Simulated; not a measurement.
# Br4Si6Ag2, a composed functional: a self-consistent calculation at fixed positions

Program: an electronic-structure code (development build), plane waves with its own PAW datasets. The cell is a known structure type with other elements put in, at an estimated volume. It was generated, and needn't be a real material.

## Input

Lengths are in Å, energies in eV and positions fractional. Keys for the starting density, mixing and convergence are left out.

```yaml
crystal:
  lattice:
    - [-4.30024, 7.442544, 0.0]
    - [4.30024, 0.0, 4.471422]
    - [4.30024, 7.442544, 0.0]
  atoms:
    - { symbol: Br, position: [0.24885, 0.4977, 0.75115] }
    - { symbol: Br, position: [0.75115, 0.5023, 0.24885] }
    - { symbol: Br, position: [0.25, 0.5, 0.25] }
    - { symbol: Br, position: [0.75, 0.5, 0.75] }
    - { symbol: Si, position: [0.83667, 0.0, 0.32473] }
    - { symbol: Si, position: [0.16333, 0.0, 0.67527] }
    - { symbol: Si, position: [0.67527, 0.0, 0.16333] }
    - { symbol: Si, position: [0.32473, 0.0, 0.83667] }
    - { symbol: Si, position: [0.1618, 0.0, 0.1618] }
    - { symbol: Si, position: [0.8382, 0.0, 0.8382] }
    - { symbol: Ag, position: [0.66668, 0.0, 0.66668] }
    - { symbol: Ag, position: [0.33332, 0.0, 0.33332] }
kpoints:
  mp_grid: { grid: [3, 4, 3], shift: [0.5, 0.0, 0.5] }
magnetization:
  spin_polarized: false
scf:
  occupations: { method: fermi_dirac }
  lower_state_search: "off"
hamiltonian:
  pseudopotentials: { kind: paw }
  xc: { exchange: rpw86, correlation: lda }
basis:
  ecutwfc: 420
```

## Result

- Free energy: -30778.2283 eV per cell, -2564.8524 eV per atom (its zero depends on the PAW datasets)
- Energy extrapolated to zero smearing: -30778.1059 eV per cell
- Valence electrons: 90
- k-points at the start of the run: 14
- Spin: not polarised

Electrons near each atom are the smooth valence density's integral over a sphere (radii in Å: Br 1.40, Si 1.40, Ag 1.40). The spheres may overlap, only waves up to 11 Å⁻¹ are summed, and the values aren't ionic charges.

| Atom | Electrons |
|---|---|
| Br 1 | 6.01 |
| Br 2 | 6.01 |
| Br 3 | 6.01 |
| Br 4 | 6.01 |
| Si 5 | 3.15 |
| Si 6 | 3.15 |
| Si 7 | 3.15 |
| Si 8 | 3.15 |
| Si 9 | 3.12 |
| Si 10 | 3.12 |
| Ag 11 | 18.10 |
| Ag 12 | 18.10 |

Long-wave Fourier components of the smooth valence density, as its integral over the cell times exp(-iG·r), in electrons:

| h k l | d, Å | Re | Im |
|---|---|---|---|
| 1 0 1 | 7.442 | -13.8 | 0.00 |
| 0 0 1 | 5.723 | -13.5 | 0.00 |
| 0 1 1 | 5.723 | -13.5 | 0.00 |
| 1 0 0 | 5.723 | -13.5 | 0.00 |
| 1 -1 0 | 5.723 | -13.5 | 0.00 |
| 0 1 0 | 4.471 | 25.8 | 0.00 |
| 1 -1 -1 | 4.300 | 26.6 | 0.00 |
| 2 0 1 | 3.874 | 25.9 | 0.00 |
| 2 -1 1 | 3.874 | 25.9 | 0.00 |
| 1 0 2 | 3.874 | 25.9 | 0.00 |
| 1 1 2 | 3.874 | 25.9 | 0.00 |
| 1 -1 1 | 3.833 | -12.3 | 0.00 |
| 1 1 1 | 3.833 | -12.3 | 0.00 |
| 2 -1 0 | 3.723 | -3.53 | 0.00 |

This state isn't known to be the ground state.
